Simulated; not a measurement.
# RuBr2, PBE: a self-consistent calculation at fixed positions

Program: an electronic-structure code (development build), plane waves with its own PAW datasets. The cell is a known structure type with other elements put in, then strained and with its atoms displaced. It was generated, and needn't be a real material.

## Input

Lengths are in Å, energies in eV and positions fractional. Keys for the starting density, mixing and convergence are left out.

```yaml
crystal:
  lattice:
    - [1.827856, 3.121322, -0.033169]
    - [-1.790331, 3.099656, -0.014688]
    - [-0.031036, -0.046399, 6.065398]
  atoms:
    - { symbol: Ru, position: [0.050899, 0.978356, 0.017945] }
    - { symbol: Br, position: [0.321485, 0.279512, 0.299015] }
    - { symbol: Br, position: [0.542653, 0.783208, 0.753957] }
kpoints:
  mp_grid: { grid: [6, 6, 3], shift: [0.0, 0.0, 0.5] }
magnetization:
  spin_polarized: false
scf:
  occupations: { method: fermi_dirac }
  lower_state_search: "off"
hamiltonian:
  pseudopotentials: { kind: paw }
  xc: pbe
basis:
  ecutwfc: 420
```

## Result

- Free energy: -11443.8446 eV per cell, -3814.6149 eV per atom (its zero depends on the PAW datasets)
- Energy extrapolated to zero smearing: -11443.7943 eV per cell
- Valence electrons: 30
- k-points at the start of the run: 56
- Spin: not polarised

Electrons near each atom are the smooth valence density's integral over a sphere (radii in Å: Ru 1.40, Br 1.40). The spheres may overlap, only waves up to 11 Å⁻¹ are summed, and the values aren't ionic charges.

| Atom | Electrons |
|---|---|
| Ru 1 | 15.04 |
| Br 2 | 6.11 |
| Br 3 | 6.24 |

Long-wave Fourier components of the smooth valence density, as its integral over the cell times exp(-iG·r), in electrons:

| h k l | d, Å | Re | Im |
|---|---|---|---|
| 0 0 1 | 6.065 | 12.3 | -1.32 |
| 1 0 0 | 3.144 | 5.22 | -5.14 |
| 0 1 0 | 3.111 | 9.90 | 1.32 |
| 1 1 0 | 3.110 | 5.98 | -2.74 |
| 0 0 2 | 3.032 | 4.31 | -0.34 |
| 1 0 -1 | 2.810 | 11.8 | 0.13 |
| 1 1 -1 | 2.785 | 6.02 | -1.96 |
| 1 0 1 | 2.772 | 5.64 | -4.47 |
| 0 1 1 | 2.769 | 4.54 | 1.95 |
| 0 1 -1 | 2.767 | 13.3 | 2.07 |
| 1 1 1 | 2.750 | 12.4 | -2.34 |
| 1 0 -2 | 2.201 | 7.68 | 0.21 |
| 1 1 -2 | 2.188 | 8.45 | 1.30 |
| 0 1 2 | 2.173 | 7.16 | -0.85 |

This state isn't known to be the ground state.
